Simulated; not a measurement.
# ZrBSn2Pd2, PBE: a self-consistent calculation at fixed positions

Program: an electronic-structure code (development build), plane waves with its own PAW datasets. The cell is a crystal's, with a point defect. It was generated, and needn't be a real material.

## Input

Lengths are in Å, energies in eV and positions fractional. Keys for the starting density, mixing and convergence are left out.

```yaml
crystal:
  lattice:
    - [-3.156009, -0.06406, 3.231727]
    - [2.825242, -0.049945, 2.90096]
    - [0.014115, 6.264891, -0.114004]
  atoms:
    - { symbol: Zr, position: [0.995265, 0.997338, 0.006486] }
    - { symbol: B, position: [0.497854, 0.500463, 0.499345] }
    - { symbol: Sn, position: [0.006365, 0.501223, 0.241907] }
    - { symbol: Sn, position: [0.497868, 0.998661, 0.751818] }
    - { symbol: Pd, position: [0.005249, 0.005718, 0.49765] }
    - { symbol: Pd, position: [0.510634, 0.502224, 0.004251] }
kpoints:
  mp_grid: { grid: [4, 5, 3], shift: [0.5, 0.5, 0.5] }
magnetization:
  spin_polarized: false
scf:
  occupations: { method: fermi_dirac }
  lower_state_search: "off"
hamiltonian:
  pseudopotentials: { kind: paw }
  xc: pbe
basis:
  ecutwfc: 420
```

## Result

- Free energy: -30330.0714 eV per cell, -5055.0119 eV per atom (its zero depends on the PAW datasets)
- Energy extrapolated to zero smearing: -30330.0100 eV per cell
- Valence electrons: 79
- k-points at the start of the run: 30
- Spin: not polarised

Electrons near each atom are the smooth valence density's integral over a sphere (radii in Å: Zr 1.40, B 1.15, Sn 1.40, Pd 1.40). The spheres may overlap, only waves up to 11 Å⁻¹ are summed, and the values aren't ionic charges.

| Atom | Electrons |
|---|---|
| Zr 1 | 10.36 |
| B 2 | 2.17 |
| Sn 3 | 12.79 |
| Sn 4 | 12.60 |
| Pd 5 | 17.33 |
| Pd 6 | 17.50 |

Long-wave Fourier components of the smooth valence density, as its integral over the cell times exp(-iG·r), in electrons:

| h k l | d, Å | Re | Im |
|---|---|---|---|
| 0 0 1 | 6.262 | 8.23 | -1.09 |
| 1 0 0 | 4.514 | 6.47 | 0.17 |
| 0 1 0 | 4.047 | 6.02 | -0.01 |
| 1 0 -1 | 3.712 | -17.1 | 20.8 |
| 1 0 1 | 3.614 | -17.4 | -17.4 |
| 0 1 -1 | 3.435 | -17.7 | -17.2 |
| 0 1 1 | 3.364 | -17.5 | 18.4 |
| 0 0 2 | 3.131 | 14.6 | -1.43 |
| 1 1 0 | 3.051 | 14.3 | -1.26 |
| 1 -1 0 | 2.977 | 14.0 | -0.26 |
| 1 1 -1 | 2.783 | 3.29 | 0.83 |
| 1 1 1 | 2.704 | 4.16 | -0.55 |
| 1 -1 -1 | 2.691 | 3.39 | 0.15 |
| 1 -1 1 | 2.687 | 3.90 | -1.18 |

This state isn't known to be the ground state.
